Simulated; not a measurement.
# ZnCa2N2Tl4Li4, a composed functional: a self-consistent calculation at fixed positions

Program: an electronic-structure code (development build), plane waves with its own PAW datasets. The cell is a stack of two films. It was generated, and needn't be a real material.

## Input

Lengths are in Å, energies in eV and positions fractional. Keys for the starting density, mixing and convergence are left out.

```yaml
crystal:
  lattice:
    - [3.581059, 0.038891, -0.01921]
    - [0.046775, 4.19274, -0.009663]
    - [-0.08998, -0.037632, 16.414117]
  atoms:
    - { symbol: Zn, position: [0.523742, 0.738107, 0.279353] }
    - { symbol: Ca, position: [0.532504, 0.773258, 0.063508] }
    - { symbol: Ca, position: [0.003039, 0.279797, 0.178094] }
    - { symbol: "N", position: [0.536368, 0.764156, 0.189129] }
    - { symbol: "N", position: [0.038449, 0.250891, 0.044985] }
    - { symbol: Tl, position: [0.820218, 0.630538, 0.420437] }
    - { symbol: Tl, position: [0.791164, 0.139055, 0.587033] }
    - { symbol: Tl, position: [0.770616, 0.655641, 0.754921] }
    - { symbol: Tl, position: [0.79667, 0.131204, 0.917525] }
    - { symbol: Li, position: [0.298026, 0.143031, 0.413397] }
    - { symbol: Li, position: [0.273311, 0.661826, 0.579761] }
    - { symbol: Li, position: [0.294466, 0.159729, 0.752199] }
    - { symbol: Li, position: [0.301732, 0.640676, 0.917978] }
kpoints:
  mp_grid: { grid: [5, 4, 2], shift: [0.0, 0.5, 0.5] }
magnetization:
  spin_polarized: false
scf:
  occupations: { method: fermi_dirac, width: 0.0546 }
  lower_state_search: "off"
hamiltonian:
  pseudopotentials: { kind: paw }
  xc:
    exchange: { pbe: { weight: 1.0, kappa: 0.644, mu: 0.1838 } }
    correlation: lda
basis:
  ecutwfc: 420
```

## Result

- Free energy: -54488.8591 eV per cell, -4191.4507 eV per atom (its zero depends on the PAW datasets)
- Energy extrapolated to zero smearing: -54488.8335 eV per cell
- Valence electrons: 106
- k-points at the start of the run: 20
- Spin: not polarised

Electrons near each atom are the smooth valence density's integral over a sphere (radii in Å: Zn 1.40, Ca 1.40, N 1.02, Tl 1.40, Li 1.40). The spheres may overlap, only waves up to 11 Å⁻¹ are summed, and the values aren't ionic charges.

| Atom | Electrons |
|---|---|
| Zn 1 | 12.70 |
| Ca 2 | 8.76 |
| Ca 3 | 8.61 |
| N 4 | 5.27 |
| N 5 | 4.68 |
| Tl 6 | 11.43 |
| Tl 7 | 11.38 |
| Tl 8 | 11.37 |
| Tl 9 | 11.44 |
| Li 10 | 2.69 |
| Li 11 | 2.71 |
| Li 12 | 2.71 |
| Li 13 | 2.75 |

Long-wave Fourier components of the smooth valence density, as its integral over the cell times exp(-iG·r), in electrons:

| h k l | d, Å | Re | Im |
|---|---|---|---|
| 0 0 1 | 16.413 | 4.63 | -6.42 |
| 0 0 2 | 8.207 | -1.75 | -2.58 |
| 0 0 3 | 5.471 | -1.43 | 1.56 |
| 0 1 0 | 4.192 | 0.10 | 10.4 |
| 0 0 4 | 4.103 | 1.76 | 2.84 |
| 0 1 -1 | 4.066 | -5.68 | -9.38 |
| 0 1 1 | 4.057 | 15.5 | -0.65 |
| 0 1 -2 | 3.740 | 14.7 | -9.29 |
| 0 1 2 | 3.727 | -0.56 | -17.9 |
| 1 0 0 | 3.580 | -2.08 | 26.1 |
| 1 0 -1 | 3.506 | 5.56 | -13.0 |
| 1 0 1 | 3.490 | -8.89 | 4.86 |
| 0 1 -3 | 3.335 | -10.1 | -8.62 |
| 0 1 3 | 3.320 | 14.1 | 18.8 |

This state isn't known to be the ground state.
